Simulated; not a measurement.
# Ge2TiY2, a composed functional: a self-consistent calculation at fixed positions

Program: an electronic-structure code (development build), plane waves with its own PAW datasets. The cell is a crystal's, with a point defect. It was generated, and needn't be a real material.

## Input

Lengths are in Å, energies in eV and positions fractional. Keys for the starting density, mixing and convergence are left out.

```yaml
crystal:
  lattice:
    - [0.023394, 4.138973, 0.009879]
    - [4.08024, 0.023394, 0.038777]
    - [1.978755, 2.062569, -7.66877]
  atoms:
    - { symbol: Ge, position: [0.140244, 0.157284, 0.756237] }
    - { symbol: Ge, position: [0.894345, 0.870323, 0.277917] }
    - { symbol: Ti, position: [0.430553, 0.958313, 0.986074] }
    - { symbol: "Y", position: [0.283111, 0.355376, 0.340665] }
    - { symbol: "Y", position: [0.608056, 0.634669, 0.659456] }
kpoints:
  mp_grid: { grid: [3, 3, 2], shift: [0, 0, 0] }
magnetization:
  spin_polarized: false
scf:
  occupations: { method: gaussian, width: 0.0974 }
hamiltonian:
  pseudopotentials: { kind: paw }
  xc: { exchange: pbesol, correlation: pbesol, exx: { coeff: 0.187 } }
basis:
  ecutwfc: 420
```

## Result

The hybrid ran on the mesh above. Its free energy and density were then corrected to a 5×5×3 mesh, by adding the change that a PBEsol run showed between the two meshes.

- Free energy: -18622.0763 eV per cell, -3724.4153 eV per atom (its zero depends on the PAW datasets)
- Valence electrons: 62
- k-points at the start of the run: 10
- Spin: not polarised

Electrons near each atom are the smooth valence density's integral over a sphere (radii in Å: Ge 1.40, Ti 1.40, Y 1.40). The spheres may overlap, only waves up to 11 Å⁻¹ are summed, and the values aren't ionic charges.

| Atom | Electrons |
|---|---|
| Ge 1 | 13.13 |
| Ge 2 | 13.04 |
| Ti 3 | 10.57 |
| Y 4 | 8.87 |
| Y 5 | 8.90 |

Long-wave Fourier components of the smooth valence density, as its integral over the cell times exp(-iG·r), in electrons:

| h k l | d, Å | Re | Im |
|---|---|---|---|
| 0 0 1 | 7.692 | -1.17 | 1.14 |
| 1 0 0 | 4.001 | 1.35 | -7.94 |
| 1 0 1 | 3.992 | 1.07 | -9.65 |
| 0 1 0 | 3.962 | 13.4 | 0.71 |
| 0 1 1 | 3.925 | 20.1 | -0.42 |
| 0 0 2 | 3.846 | -18.6 | 6.24 |
| 1 0 -1 | 3.228 | -11.7 | 1.25 |
| 0 1 -1 | 3.222 | 1.89 | 1.27 |
| 1 0 2 | 3.213 | -11.0 | 4.60 |
| 0 1 2 | 3.163 | 3.43 | 7.76 |
| 1 1 1 | 2.922 | 22.3 | -7.22 |
| 1 -1 0 | 2.889 | 21.2 | 1.22 |
| 1 1 0 | 2.747 | -9.93 | -5.00 |
| 1 1 2 | 2.716 | -11.0 | -7.18 |

This state isn't known to be the ground state.
